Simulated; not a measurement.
# EuF3Rb, r2SCAN +U with spin-orbit coupling: a self-consistent calculation at fixed positions

Program: an electronic-structure code (development build), plane waves with its own PAW datasets. The cell is a known structure type with other elements put in, at an estimated volume, with no exact symmetry. It was generated, and needn't be a real material.

## Input

Lengths are in Å, energies in eV and positions fractional. Keys for the starting density, mixing and convergence are left out.

```yaml
crystal:
  lattice:
    - [4.99849203, 0.0, 0.0]
    - [0.0, 4.99849203, 0.0]
    - [0.0, 0.0, 4.99849203]
  atoms:
    - { symbol: Eu, position: [0.008575326, 0.005144359, 0.003812411] }
    - { symbol: F, position: [0.493395231, 0.998132088, 9.5943e-05] }
    - { symbol: F, position: [0.013030874, 0.494881609, 0.992696179] }
    - { symbol: F, position: [0.003284746, 0.000914727, 0.490339069] }
    - { symbol: Rb, position: [0.496722683, 0.497907652, 0.495641425] }
kpoints:
  mp_grid: { grid: [4, 4, 4], shift: [0.0, 0.0, 0.0] }
magnetization:
  noncollinear: true
  spin_orbit: true
scf:
  occupations: { method: fermi_dirac, width: 0.0537 }
hamiltonian:
  pseudopotentials: { kind: paw_fr }
  xc: r2scan
  hubbard:
    projectors: all-electron-ortho-atomic
    sites: [{ species: Eu, l: f, u: 6.52, j: 0.65 }]
basis:
  ecutwfc: 500
```

## Result

- Free energy: -14466.1257 eV per cell, -2893.2251 eV per atom (its zero depends on the PAW datasets)
- Energy extrapolated to zero smearing: -14466.0863 eV per cell
- Valence electrons: 47
- k-points at the start of the run: 36
- Spin: spinor wavefunctions, with every site's spin moment under 0.01 μB

Electrons near each atom are the smooth valence density's integral over a sphere (radii in Å: Eu 1.40, F 0.96, Rb 1.40). The spheres may overlap, only waves up to 11 Å⁻¹ are summed, and the values aren't ionic charges.

| Atom | Electrons |
|---|---|
| Eu 1 | 14.58 |
| F 2 | 6.70 |
| F 3 | 6.69 |
| F 4 | 6.69 |
| Rb 5 | 7.43 |

Eigenvalues of the Hubbard occupation matrices (spin and orbital together):

- Eu 1 4f: 0.00 0.00 0.00 0.00 0.01 0.01 0.31 0.31 1.00 1.00 1.00 1.00 1.00 1.00

Long-wave Fourier components of the smooth valence density, as its integral over the cell times exp(-iG·r), in electrons:

| h k l | d, Å | Re | Im |
|---|---|---|---|
| 0 0 1 | 4.998 | 13.3 | -0.59 |
| 0 1 0 | 4.998 | 13.3 | -0.68 |
| 1 0 0 | 4.998 | 13.3 | -1.79 |
| 0 1 1 | 3.534 | 9.93 | -1.15 |
| 0 1 -1 | 3.534 | 9.94 | 0.40 |
| 1 0 1 | 3.534 | 9.89 | -1.32 |
| 1 0 -1 | 3.534 | 9.90 | -0.89 |
| 1 1 0 | 3.534 | 9.89 | -0.96 |
| 1 -1 0 | 3.534 | 9.96 | 0.22 |
| 1 1 1 | 2.886 | -10.9 | -1.72 |
| 1 1 -1 | 2.886 | -10.8 | 0.09 |
| 1 -1 1 | 2.886 | -10.9 | -0.60 |
| 1 -1 -1 | 2.886 | -10.8 | 1.22 |
| 0 0 2 | 2.499 | 26.1 | 0.84 |

A later search on this cell and these settings reached a state 1502 meV per atom lower, so the state above isn't the ground state.
